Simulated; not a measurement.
# Na2Be2Dy2, r2SCAN: a self-consistent calculation at fixed positions

Program: an electronic-structure code (development build), plane waves with its own PAW datasets. The cell is a known structure type with other elements put in, at an estimated volume. It was generated, and needn't be a real material.

## Input

Lengths are in Å, energies in eV and positions fractional. Keys for the starting density, mixing and convergence are left out.

```yaml
crystal:
  lattice:
    - [3.9941698, 0.0, 0.0]
    - [-1.9970844, 3.4590553, 0.0]
    - [0.0, 0.0, 9.35597633]
  atoms:
    - { symbol: Na, position: [0.0, 0.0, 0.0] }
    - { symbol: Na, position: [0.0, 0.0, 0.5] }
    - { symbol: Be, position: [0.3333, 0.6667, 0.75] }
    - { symbol: Be, position: [0.6666, 0.3333, 0.25] }
    - { symbol: Dy, position: [0.3333, 0.6667, 0.25], spin: 5.0 }
    - { symbol: Dy, position: [0.6666, 0.3333, 0.75], spin: 5.0 }
kpoints:
  mp_grid: { grid: [5, 5, 2], shift: [0.0, 0.0, 0.5] }
magnetization:
  spin_polarized: true
scf:
  occupations: { method: cold, width: 0.0634 }
hamiltonian:
  pseudopotentials: { kind: paw }
  xc: r2scan
basis:
  ecutwfc: 500
```

## Result

- Free energy: -24393.7709 eV per cell, -4065.6285 eV per atom (its zero depends on the PAW datasets)
- Energy extrapolated to zero smearing: -24393.7718 eV per cell
- Valence electrons: 62
- k-points at the start of the run: 9
- Spin: collinear
- Total spin moment of the cell: about 10.2 μB

Electrons near each atom are the smooth valence density's integral over a sphere (radii in Å: Na 1.40, Be 1.31, Dy 1.40). The spheres may overlap, only waves up to 11 Å⁻¹ are summed, and the values aren't ionic charges. The spin moments are the program's own, from other spheres that don't overlap.

| Atom | Electrons | Spin moment, μB |
|---|---|---|
| Na 1 | 8.35 | 0.02 |
| Na 2 | 8.35 | 0.02 |
| Be 3 | 2.20 | -0.01 |
| Be 4 | 2.20 | -0.01 |
| Dy 5 | 18.00 | 4.89 |
| Dy 6 | 18.00 | 4.89 |

Long-wave Fourier components of the smooth valence density, as its integral over the cell times exp(-iG·r), in electrons:

| h k l | d, Å | Re | Im |
|---|---|---|---|
| 0 0 2 | 4.678 | -19.3 | 0.00 |
| 0 1 0 | 3.459 | -0.42 | 0.00 |
| 1 0 0 | 3.459 | -0.42 | 0.00 |
| 1 -1 0 | 3.459 | -0.42 | 0.00 |
| 0 1 1 | 3.244 | 21.3 | 0.00 |
| 0 1 -1 | 3.244 | -21.3 | 0.00 |
| 1 0 1 | 3.244 | -21.3 | -0.01 |
| 1 0 -1 | 3.244 | 21.3 | 0.01 |
| 1 -1 1 | 3.244 | 21.3 | 0.01 |
| 1 -1 -1 | 3.244 | -21.3 | -0.01 |
| 0 1 2 | 2.781 | 25.1 | 0.00 |
| 0 1 -2 | 2.781 | 25.1 | 0.00 |
| 1 0 2 | 2.781 | 25.1 | 0.00 |
| 1 0 -2 | 2.781 | 25.1 | 0.00 |

This state isn't known to be the ground state. An open f shell has many self-consistent states, and a run often ends in a higher one.
